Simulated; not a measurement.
# NiO3Eu, a composed functional: a self-consistent calculation at fixed positions

Program: an electronic-structure code (development build), plane waves with its own PAW datasets. The cell is a known structure type with other elements put in, at an estimated volume. It was generated, and needn't be a real material.

## Input

Lengths are in Å, energies in eV and positions fractional. Keys for the starting density, mixing and convergence are left out.

```yaml
crystal:
  lattice:
    - [3.888155, 0.0, 0.0]
    - [0.0, 3.888155, 0.0]
    - [0.0, 0.0, 3.888155]
  atoms:
    - { symbol: Ni, position: [0.5, 0.5, 0.5], spin: 2.0 }
    - { symbol: O, position: [0.5, 0.5, 0.0], spin: 0.0 }
    - { symbol: O, position: [0.0, 0.5, 0.5], spin: 0.0 }
    - { symbol: O, position: [0.5, 0.0, 0.5], spin: 0.0 }
    - { symbol: Eu, position: [0.0, 0.0, 0.0], spin: 7.0 }
kpoints:
  mp_grid: { grid: [5, 5, 5], shift: [0, 0, 0] }
magnetization:
  spin_polarized: true
scf:
  occupations: { method: fermi_dirac }
hamiltonian:
  pseudopotentials: { kind: paw }
  xc: { exchange: pbe, correlation: pbe, exx: { coeff: 0.406 } }
basis:
  ecutwfc: 420
```

## Result

- Free energy: -16308.6613 eV per cell, -3261.7323 eV per atom (its zero depends on the PAW datasets)
- Energy extrapolated to zero smearing: -16308.6605 eV per cell
- Valence electrons: 53
- k-points at the start of the run: 10
- Spin: collinear
- Total spin moment of the cell: about 7.0 μB

Electrons near each atom are the smooth valence density's integral over a sphere (radii in Å: Ni 1.38, O 0.95, Eu 1.40). The spheres may overlap, only waves up to 11 Å⁻¹ are summed, and the values aren't ionic charges. The spin moments are the program's own, from other spheres that don't overlap.

| Atom | Electrons | Spin moment, μB |
|---|---|---|
| Ni 1 | 18.41 | 1.37 |
| O 2 | 5.69 | -0.23 |
| O 3 | 5.71 | -0.13 |
| O 4 | 5.71 | -0.13 |
| Eu 5 | 14.23 | 6.01 |

Long-wave Fourier components of the smooth valence density, as the integral over the cell of the density times exp(-iG·r), in electrons:

| h k l | d, Å | Re | Im |
|---|---|---|---|
| 0 0 1 | 3.888 | -8.58 | 0.00 |
| 0 1 0 | 3.888 | -8.51 | 0.00 |
| 1 0 0 | 3.888 | -8.51 | 0.00 |
| 0 1 1 | 2.749 | 17.2 | 0.00 |
| 0 1 -1 | 2.749 | 17.2 | 0.00 |
| 1 0 1 | 2.749 | 17.2 | 0.00 |
| 1 0 -1 | 2.749 | 17.2 | 0.00 |
| 1 1 0 | 2.749 | 17.2 | 0.00 |
| 1 -1 0 | 2.749 | 17.2 | 0.00 |
| 1 1 1 | 2.245 | 6.05 | 0.00 |
| 1 1 -1 | 2.245 | 6.05 | 0.00 |
| 1 -1 1 | 2.245 | 6.05 | 0.00 |
| 1 -1 -1 | 2.245 | 6.05 | 0.00 |
| 0 0 2 | 1.944 | 24.4 | 0.00 |

This state isn't known to be the ground state.
